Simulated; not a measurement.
# Cl2O2Gd2, r2SCAN0: a self-consistent calculation at fixed positions

Program: an electronic-structure code (development build), plane waves with its own PAW datasets. The cell is a known structure type with other elements put in, at an estimated volume. It was generated, and needn't be a real material.

## Input

Lengths are in Å, energies in eV and positions fractional. Keys for the starting density, mixing and convergence are left out.

```yaml
crystal:
  lattice:
    - [3.987412, 0.0, 0.0]
    - [0.0, 3.987412, 0.0]
    - [0.0, 0.0, 6.758663]
  atoms:
    - { symbol: Cl, position: [0.0, 0.5, 0.635], spin: 0.0 }
    - { symbol: Cl, position: [0.5, 0.0, 0.365], spin: 0.0 }
    - { symbol: O, position: [0.0, 0.0, 0.0], spin: 0.0 }
    - { symbol: O, position: [0.5, 0.5, 0.0], spin: 0.0 }
    - { symbol: Gd, position: [0.0, 0.5, 0.18], spin: 7.0 }
    - { symbol: Gd, position: [0.5, 0.0, 0.82], spin: -7.0 }
kpoints:
  mp_grid: { grid: [3, 3, 2], shift: [0, 0, 0] }
magnetization:
  spin_polarized: true
scf:
  occupations: { method: fermi_dirac }
hamiltonian:
  pseudopotentials: { kind: paw }
  xc: r2scan0
basis:
  ecutwfc: 500
```

## Result

The hybrid ran on the mesh above. Its free energy and density were then corrected to a 5×5×3 mesh, by adding the change that an r2SCAN run showed between the two meshes.

- Free energy: -22006.6183 eV per cell, -3667.7697 eV per atom (its zero depends on the PAW datasets)
- Valence electrons: 62
- k-points at the start of the run: 6
- Spin: collinear
- Total spin moment of the cell: about 0.0 μB

Electrons near each atom are the smooth valence density's integral over a sphere (radii in Å: Cl 1.28, O 0.95, Gd 1.40). The spheres may overlap, only waves up to 11 Å⁻¹ are summed, and the values aren't ionic charges. The spin moments are the program's own, from other spheres that don't overlap.

| Atom | Electrons | Spin moment, μB |
|---|---|---|
| Cl 1 | 6.29 | 0.00 |
| Cl 2 | 6.29 | 0.00 |
| O 3 | 5.77 | 0.00 |
| O 4 | 5.77 | 0.00 |
| Gd 5 | 15.59 | 6.92 |
| Gd 6 | 15.59 | -6.92 |

Long-wave Fourier components of the smooth valence density, as its integral over the cell times exp(-iG·r), in electrons:

| h k l | d, Å | Re | Im |
|---|---|---|---|
| 0 0 1 | 6.759 | 16.8 | 0.00 |
| 0 1 1 | 3.434 | 0.00 | 14.5 |
| 0 1 -1 | 3.434 | 0.00 | -14.5 |
| 1 0 1 | 3.434 | 0.00 | -14.5 |
| 1 0 -1 | 3.434 | 0.00 | 14.5 |
| 0 0 2 | 3.379 | -5.54 | 0.00 |
| 1 1 0 | 2.820 | -17.2 | 0.00 |
| 1 -1 0 | 2.820 | -17.2 | 0.00 |
| 1 1 1 | 2.602 | 4.30 | 0.00 |
| 1 1 -1 | 2.602 | 4.30 | 0.00 |
| 1 -1 1 | 2.602 | 4.30 | 0.00 |
| 1 -1 -1 | 2.602 | 4.30 | 0.00 |
| 0 1 2 | 2.578 | 0.00 | 19.4 |
| 0 1 -2 | 2.578 | 0.00 | -19.4 |

This state isn't known to be the ground state.
